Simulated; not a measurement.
# FeAlF5, PBE: a self-consistent calculation at fixed positions

Program: an electronic-structure code (development build), plane waves with its own PAW datasets. The cell is strained, with displaced atoms. It was generated, and needn't be a real material.

## Input

Lengths are in Å, energies in eV and positions fractional. Keys for the starting density, mixing and convergence are left out.

```yaml
crystal:
  lattice:
    - [-0.037411, -0.020593, 3.656028]
    - [3.766551, -3.282321, 1.806905]
    - [3.754331, 3.222881, -1.885031]
  atoms:
    - { symbol: Fe, position: [0.993658, 0.020994, 0.023858] }
    - { symbol: Al, position: [0.010621, 0.508, 0.490169] }
    - { symbol: F, position: [0.005713, 0.742184, 0.724606] }
    - { symbol: F, position: [0.020629, 0.25859, 0.260429] }
    - { symbol: F, position: [0.460945, 0.517073, 0.47228] }
    - { symbol: F, position: [0.726884, 0.784869, 0.201679] }
    - { symbol: F, position: [0.331427, 0.21647, 0.774674] }
kpoints:
  mp_grid: { grid: [6, 4, 4], shift: [0.0, 0.5, 0.5] }
magnetization:
  spin_polarized: true
scf:
  occupations: { method: fermi_dirac }
hamiltonian:
  pseudopotentials: { kind: paw }
  xc: pbe
basis:
  ecutwfc: 420
```

## Result

- Free energy: -9065.0504 eV per cell, -1295.0072 eV per atom (its zero depends on the PAW datasets)
- Energy extrapolated to zero smearing: -9065.0344 eV per cell
- Valence electrons: 54
- k-points at the start of the run: 48
- Spin: collinear
- Total spin moment of the cell: about 4.0 μB

Electrons near each atom are the smooth valence density's integral over a sphere (radii in Å: Fe 1.40, Al 1.40, F 0.96). The spheres may overlap, only waves up to 11 Å⁻¹ are summed, and the values aren't ionic charges. The spin moments are the program's own, from other spheres that don't overlap.

| Atom | Electrons | Spin moment, μB |
|---|---|---|
| Fe 1 | 15.32 | 3.16 |
| Al 2 | 4.61 | 0.00 |
| F 3 | 6.76 | 0.03 |
| F 4 | 6.82 | 0.09 |
| F 5 | 6.83 | 0.00 |
| F 6 | 6.75 | 0.05 |
| F 7 | 6.74 | 0.05 |

Long-wave Fourier components of the smooth valence density, as its integral over the cell times exp(-iG·r), in electrons:

| h k l | d, Å | Re | Im |
|---|---|---|---|
| 0 1 0 | 4.949 | 7.78 | -0.97 |
| 0 0 1 | 4.872 | 7.18 | -3.00 |
| 0 1 1 | 3.760 | 18.9 | -2.79 |
| 1 0 -1 | 3.314 | 4.96 | 5.77 |
| 1 1 0 | 3.261 | 4.54 | 2.07 |
| 0 1 -1 | 3.242 | 18.7 | -1.20 |
| 1 1 -1 | 3.200 | 16.4 | -0.41 |
| 1 0 0 | 3.169 | 14.2 | -1.26 |
| 0 2 0 | 2.474 | -3.96 | -3.59 |
| 1 -1 -1 | 2.454 | -7.57 | 4.28 |
| 1 0 -2 | 2.449 | -5.81 | 5.90 |
| 0 0 2 | 2.436 | -3.72 | -3.48 |
| 1 2 0 | 2.424 | -5.38 | -1.46 |
| 1 1 1 | 2.393 | -7.28 | -3.20 |

This state isn't known to be the ground state.
